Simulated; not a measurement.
# S2O8BaCo, r2SCAN: a self-consistent calculation at fixed positions

Program: an electronic-structure code (development build), plane waves with its own PAW datasets. The cell is a crystal's, with a point defect. It was generated, and needn't be a real material.

## Input

Lengths are in Å, energies in eV and positions fractional. Keys for the starting density, mixing and convergence are left out.

```yaml
crystal:
  lattice:
    - [9.305183, 0.147263, -0.064738]
    - [0.113802, 7.186567, 0.003347]
    - [-0.603518, -0.006635, 5.063689]
  atoms:
    - { symbol: S, position: [0.318678, 0.236272, 0.979573] }
    - { symbol: S, position: [0.685071, 0.75892, 0.012325] }
    - { symbol: O, position: [0.393328, 0.244506, 0.733008] }
    - { symbol: O, position: [0.602095, 0.73641, 0.267056] }
    - { symbol: Ba, position: [0.004239, 0.0211, 0.016448] }
    - { symbol: Co, position: [0.975446, 0.501158, 0.992051], spin: 3.0 }
    - { symbol: O, position: [0.15752, 0.241397, 0.933521] }
    - { symbol: O, position: [0.850191, 0.783801, 0.094079] }
    - { symbol: O, position: [0.362487, 0.046888, 0.100614] }
    - { symbol: O, position: [0.607302, 0.556612, 0.865819] }
    - { symbol: O, position: [0.630526, 0.935535, 0.90867] }
    - { symbol: O, position: [0.405681, 0.425365, 0.116877] }
kpoints:
  mp_grid: { grid: [2, 3, 4], shift: [0.5, 0.0, 0.0] }
magnetization:
  spin_polarized: true
scf:
  occupations: { method: gaussian, width: 0.0108 }
hamiltonian:
  pseudopotentials: { kind: paw }
  xc: r2scan
basis:
  ecutwfc: 500
```

## Result

- Free energy: -17441.8398 eV per cell, -1453.4866 eV per atom (its zero depends on the PAW datasets)
- Energy extrapolated to zero smearing: -17441.8393 eV per cell
- Valence electrons: 87
- k-points at the start of the run: 12
- Spin: collinear
- Total spin moment of the cell: about 4.3 μB

Electrons near each atom are the smooth valence density's integral over a sphere (radii in Å: S 1.32, O 0.95, Ba 1.40, Co 1.39). The spheres may overlap, only waves up to 11 Å⁻¹ are summed, and the values aren't ionic charges. The spin moments are the program's own, from other spheres that don't overlap.

| Atom | Electrons | Spin moment, μB |
|---|---|---|
| S 1 | 8.88 | -0.01 |
| S 2 | 8.52 | -0.01 |
| O 3 | 5.77 | 0.23 |
| O 4 | 5.63 | 0.33 |
| Ba 5 | 7.44 | 0.00 |
| Co 6 | 15.75 | 2.20 |
| O 7 | 6.00 | 0.02 |
| O 8 | 5.89 | 0.02 |
| O 9 | 5.80 | 0.04 |
| O 10 | 5.41 | 0.39 |
| O 11 | 5.93 | 0.03 |
| O 12 | 5.47 | 0.45 |

Long-wave Fourier components of the smooth valence density, as its integral over the cell times exp(-iG·r), in electrons:

| h k l | d, Å | Re | Im |
|---|---|---|---|
| 1 0 0 | 9.229 | -0.20 | 2.24 |
| 0 1 0 | 7.184 | -6.05 | -1.06 |
| 1 1 0 | 5.758 | -35.9 | -3.74 |
| 1 -1 0 | 5.584 | 22.8 | -2.65 |
| 0 0 1 | 5.059 | 54.4 | -0.41 |
| 1 0 -1 | 4.691 | 9.61 | 2.21 |
| 2 0 0 | 4.614 | 15.7 | 4.27 |
| 1 0 1 | 4.219 | 13.7 | 1.11 |
| 0 1 1 | 4.139 | 5.41 | -3.17 |
| 0 1 -1 | 4.134 | -16.5 | 0.84 |
| 1 1 -1 | 3.955 | -23.0 | -1.10 |
| 2 1 0 | 3.939 | -0.84 | -2.76 |
| 1 -1 -1 | 3.901 | 5.61 | 0.28 |
| 2 -1 0 | 3.828 | -24.8 | -2.15 |

This state isn't known to be the ground state.
